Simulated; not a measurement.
# I2Ba2H2, PBE: a self-consistent calculation at fixed positions

Program: an electronic-structure code (development build), plane waves with its own PAW datasets. The cell is a slab in vacuum. It was generated, and needn't be a real material.

## Input

Lengths are in Å, energies in eV and positions fractional. Keys for the starting density, mixing and convergence are left out.

```yaml
crystal:
  lattice:
    - [4.775508, 0.0, 0.0]
    - [0.018278, 7.968503, 0.0]
    - [0.0, 0.0, 19.79309264]
  atoms:
    - { symbol: I, position: [0.278032, 0.67307, 0.55327517] }
    - { symbol: I, position: [0.740301, 0.34266, 0.43772895] }
    - { symbol: Ba, position: [0.266618, 0.203399, 0.57055726] }
    - { symbol: Ba, position: [0.748399, 0.820328, 0.42944274] }
    - { symbol: H, position: [0.25545, 0.993282, 0.43835955] }
    - { symbol: H, position: [0.748705, 0.986301, 0.56195213] }
kpoints:
  mp_grid: { grid: [4, 3, 1], shift: [0.0, 0.5, 0.0] }
magnetization:
  spin_polarized: false
scf:
  occupations: { method: fermi_dirac }
  lower_state_search: "off"
hamiltonian:
  pseudopotentials: { kind: paw }
  xc: pbe
efield:
  axis: 3
  dipole_correction: true
  amplitude: -0.135
basis:
  ecutwfc: 420
```

## Result

- Free energy: -26961.3701 eV per cell, -4493.5617 eV per atom (its zero depends on the PAW datasets)
- Energy extrapolated to zero smearing: -26961.3701 eV per cell
- Valence electrons: 56
- k-points at the start of the run: 7
- Spin: not polarised

Electrons near each atom are the smooth valence density's integral over a sphere (radii in Å: I 1.40, Ba 1.40, H 0.66). The spheres may overlap, only waves up to 11 Å⁻¹ are summed, and the values aren't ionic charges.

| Atom | Electrons |
|---|---|
| I 1 | 15.10 |
| I 2 | 15.09 |
| Ba 3 | 7.27 |
| Ba 4 | 7.28 |
| H 5 | 0.59 |
| H 6 | 0.57 |

Long-wave Fourier components of the smooth valence density, as the integral over the cell of the density times exp(-iG·r), in electrons:

| h k l | d, Å | Re | Im |
|---|---|---|---|
| 0 0 1 | 19.793 | -50.8 | -0.87 |
| 0 0 2 | 9.896 | 37.0 | 1.34 |
| 0 1 0 | 7.968 | -8.04 | 0.53 |
| 0 1 1 | 7.392 | 4.04 | -0.33 |
| 0 1 -1 | 7.392 | 11.2 | -1.20 |
| 0 0 3 | 6.598 | -18.7 | -1.18 |
| 0 1 2 | 6.207 | 0.52 | 0.66 |
| 0 1 -2 | 6.207 | -13.3 | 2.09 |
| 0 1 3 | 5.082 | -5.22 | -1.35 |
| 0 1 -3 | 5.082 | 14.3 | -2.81 |
| 0 0 4 | 4.948 | 0.81 | 0.40 |
| 1 0 0 | 4.776 | -3.96 | 0.21 |
| 1 0 1 | 4.642 | 17.3 | -0.62 |
| 1 0 -1 | 4.642 | -10.0 | 0.76 |

This state isn't known to be the ground state.
